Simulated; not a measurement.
# Pt6Eu2P2, PBE: a self-consistent calculation at fixed positions

Program: an electronic-structure code (development build), plane waves with its own PAW datasets. The cell matches entry 7701236 of the Crystallography Open Database, at 0.974 times its volume per atom.

## Input

Lengths are in Å, energies in eV and positions fractional. Keys for the starting density, mixing and convergence are left out.

```yaml
crystal:
  lattice:
    - [5.6957, 0.0, 0.0]
    - [0.0, 5.6957, 0.0]
    - [0.0, 0.0, 5.374791]
  atoms:
    - { symbol: Pt, position: [0.0, 0.5, 0.1451] }
    - { symbol: Pt, position: [0.5, 0.0, 0.8549] }
    - { symbol: Pt, position: [0.25, 0.25, 0.5] }
    - { symbol: Pt, position: [0.25, 0.75, 0.5] }
    - { symbol: Pt, position: [0.75, 0.75, 0.5] }
    - { symbol: Pt, position: [0.75, 0.25, 0.5] }
    - { symbol: Eu, position: [0.0, 0.0, 0.0] }
    - { symbol: Eu, position: [0.5, 0.5, 0.0] }
    - { symbol: P, position: [0.0, 0.5, 0.7211] }
    - { symbol: P, position: [0.5, 0.0, 0.2789] }
kpoints:
  mp_grid: { grid: [3, 3, 4], shift: [0.5, 0.5, 0.5] }
magnetization:
  spin_polarized: false
scf:
  occupations: { method: fermi_dirac }
  lower_state_search: "off"
hamiltonian:
  pseudopotentials: { kind: paw }
  xc: pbe
basis:
  ecutwfc: 420
```

## Result

- Free energy: -94178.7397 eV per cell, -9417.8740 eV per atom (its zero depends on the PAW datasets)
- Energy extrapolated to zero smearing: -94177.8675 eV per cell
- Valence electrons: 152
- k-points at the start of the run: 6
- Spin: not polarised

Electrons near each atom are the smooth valence density's integral over a sphere (radii in Å: Pt 1.40, Eu 1.40, P 1.39). The spheres may overlap, only waves up to 11 Å⁻¹ are summed, and the values aren't ionic charges.

| Atom | Electrons |
|---|---|
| Pt 1 | 17.25 |
| Pt 2 | 17.25 |
| Pt 3 | 17.20 |
| Pt 4 | 17.20 |
| Pt 5 | 17.20 |
| Pt 6 | 17.20 |
| Eu 7 | 14.78 |
| Eu 8 | 14.78 |
| P 9 | 5.49 |
| P 10 | 5.49 |

Long-wave Fourier components of the smooth valence density, as its integral over the cell times exp(-iG·r), in electrons:

| h k l | d, Å | Re | Im |
|---|---|---|---|
| 0 0 1 | 5.375 | -15.9 | 0.00 |
| 1 1 0 | 4.027 | -8.49 | 0.00 |
| 1 -1 0 | 4.027 | -8.49 | 0.00 |
| 0 1 1 | 3.909 | 0.00 | 15.6 |
| 0 1 -1 | 3.909 | 0.00 | -15.6 |
| 1 0 1 | 3.909 | 0.00 | -15.6 |
| 1 0 -1 | 3.909 | 0.00 | 15.6 |
| 1 1 1 | 3.223 | 6.76 | 0.00 |
| 1 1 -1 | 3.223 | 6.76 | 0.00 |
| 1 -1 1 | 3.223 | 6.76 | 0.00 |
| 1 -1 -1 | 3.223 | 6.76 | 0.00 |
| 0 2 0 | 2.848 | 0.71 | 0.00 |
| 2 0 0 | 2.848 | 0.71 | 0.00 |
| 0 0 2 | 2.687 | 48.8 | 0.00 |

This state isn't known to be the ground state.
